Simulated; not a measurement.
# O2FH, r2SCANh: a self-consistent calculation at fixed positions

Program: an electronic-structure code (development build), plane waves with its own PAW datasets. The system is an isolated atom, molecule or cluster in a periodic box.

## Input

Lengths are in Å, energies in eV and positions fractional. Keys for the starting density, mixing and convergence are left out.

```yaml
crystal:
  lattice:
    - [10.442442, 0.0, 0.0]
    - [0.0, 10.442442, 0.0]
    - [0.0, 0.0, 10.442442]
  atoms:
    - { symbol: O, position: [0.5, 0.5, 0.5], spin: 0.6667 }
    - { symbol: F, position: [0.58923221, 0.5, 0.561903107], spin: 0.6667 }
    - { symbol: O, position: [0.39866704, 0.5, 0.570297767], spin: 0.6667 }
    - { symbol: H, position: [0.414441672, 0.5, 0.661918801], spin: 0.0 }
kpoints:
  mp_grid: { grid: [1, 1, 1], shift: [0, 0, 0] }
magnetization:
  spin_polarized: true
scf:
  occupations: { method: fermi_dirac }
hamiltonian:
  pseudopotentials: { kind: paw }
  xc: r2scanh
basis:
  ecutwfc: 500
```

## Result

- Free energy: -1951.6234 eV per cell, -487.9058 eV per atom (its zero depends on the PAW datasets)
- Valence electrons: 20
- k-points at the start of the run: 1
- Spin: collinear, with every site's spin moment under 0.01 μB

Electrons near each atom are the smooth valence density's integral over a sphere (radii in Å: O 0.95, F 0.96, H 0.66). The spheres may overlap, only waves up to 11 Å⁻¹ are summed, and the values aren't ionic charges.

| Atom | Electrons |
|---|---|
| O 1 | 6.85 |
| F 2 | 7.42 |
| O 3 | 6.16 |
| H 4 | 1.03 |

Long-wave Fourier components of the smooth valence density, as its integral over the cell times exp(-iG·r), in electrons:

| h k l | d, Å | Re | Im |
|---|---|---|---|
| 0 0 1 | 10.442 | -18.0 | 5.74 |
| 0 1 0 | 10.442 | -19.4 | 0.00 |
| 1 0 0 | 10.442 | -17.1 | -0.36 |
| 0 1 1 | 7.384 | 17.5 | -5.58 |
| 0 1 -1 | 7.384 | 17.5 | 5.58 |
| 1 0 1 | 7.384 | 15.9 | -4.50 |
| 1 0 -1 | 7.384 | 15.0 | 4.73 |
| 1 1 0 | 7.384 | 16.6 | 0.32 |
| 1 -1 0 | 7.384 | 16.6 | 0.32 |
| 1 1 1 | 6.029 | -15.4 | 4.40 |
| 1 1 -1 | 6.029 | -14.6 | -4.56 |
| 1 -1 1 | 6.029 | -15.4 | 4.40 |
| 1 -1 -1 | 6.029 | -14.6 | -4.56 |
| 0 0 2 | 5.221 | 13.1 | -9.31 |

This state isn't known to be the ground state.
